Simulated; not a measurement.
# Ba2Co2S4, r2SCAN: a self-consistent calculation at fixed positions

Program: an electronic-structure code (development build), plane waves with its own PAW datasets. The cell matches entry 2020225 of the Crystallography Open Database, at 0.986 times its volume per atom.

## Input

Lengths are in Å, energies in eV and positions fractional. Keys for the starting density, mixing and convergence are left out.

```yaml
crystal:
  lattice:
    - [4.54850758, 0.0, 0.0]
    - [0.0, 8.89496986, 0.0]
    - [-4.51403049, 0.0, 4.55200107]
  atoms:
    - { symbol: Ba, position: [0.0, 0.1976, 0.25], spin: 0.0 }
    - { symbol: Ba, position: [0.0, 0.8024, 0.75], spin: 0.0 }
    - { symbol: Co, position: [0.0, 0.5938, 0.25], spin: 3.0 }
    - { symbol: Co, position: [0.0, 0.4062, 0.75], spin: -3.0 }
    - { symbol: S, position: [0.0, 0.849, 0.25], spin: 0.0 }
    - { symbol: S, position: [0.0, 0.151, 0.75], spin: 0.0 }
    - { symbol: S, position: [0.5, 0.5, 0.25], spin: 0.0 }
    - { symbol: S, position: [0.5, 0.5, 0.75], spin: 0.0 }
kpoints:
  mp_grid: { grid: [6, 2, 4], shift: [0.5, 0.0, 0.5] }
magnetization:
  spin_polarized: true
scf:
  occupations: { method: fermi_dirac }
hamiltonian:
  pseudopotentials: { kind: paw }
  xc: r2scan
basis:
  ecutwfc: 500
```

## Result

- Free energy: -25826.4150 eV per cell, -3228.3019 eV per atom (its zero depends on the PAW datasets)
- Energy extrapolated to zero smearing: -25826.3744 eV per cell
- Valence electrons: 78
- k-points at the start of the run: 24
- Spin: collinear
- Total spin moment of the cell: about 0.0 μB

Electrons near each atom are the smooth valence density's integral over a sphere (radii in Å: Ba 1.40, Co 1.39, S 1.32). The spheres may overlap, only waves up to 11 Å⁻¹ are summed, and the values aren't ionic charges. The spin moments are the program's own, from other spheres that don't overlap.

| Atom | Electrons | Spin moment, μB |
|---|---|---|
| Ba 1 | 7.35 | 0.01 |
| Ba 2 | 7.35 | -0.01 |
| Co 3 | 16.49 | 2.21 |
| Co 4 | 16.49 | -2.23 |
| S 5 | 5.41 | 0.06 |
| S 6 | 5.41 | -0.06 |
| S 7 | 5.48 | 0.00 |
| S 8 | 5.48 | 0.00 |

Long-wave Fourier components of the smooth valence density, as the integral over the cell of the density times exp(-iG·r), in electrons:

| h k l | d, Å | Re | Im |
|---|---|---|---|
| 0 1 0 | 8.895 | -26.0 | 0.00 |
| 0 2 0 | 4.447 | 7.59 | 0.00 |
| 0 1 1 | 4.052 | 12.3 | 0.00 |
| 0 1 -1 | 4.052 | -12.3 | 0.00 |
| 1 1 -1 | 4.050 | -12.3 | 0.00 |
| 1 -1 -1 | 4.050 | 12.3 | 0.00 |
| 1 0 0 | 3.230 | 33.6 | 0.00 |
| 1 0 -2 | 3.205 | -33.4 | 0.00 |
| 0 2 1 | 3.181 | -22.8 | 0.00 |
| 0 2 -1 | 3.181 | 22.8 | 0.00 |
| 1 2 -1 | 3.180 | 22.8 | 0.00 |
| 1 -2 -1 | 3.180 | -22.8 | 0.00 |
| 1 1 0 | 3.036 | -9.99 | 0.03 |
| 1 -1 0 | 3.036 | -9.99 | -0.03 |

This state isn't known to be the ground state.
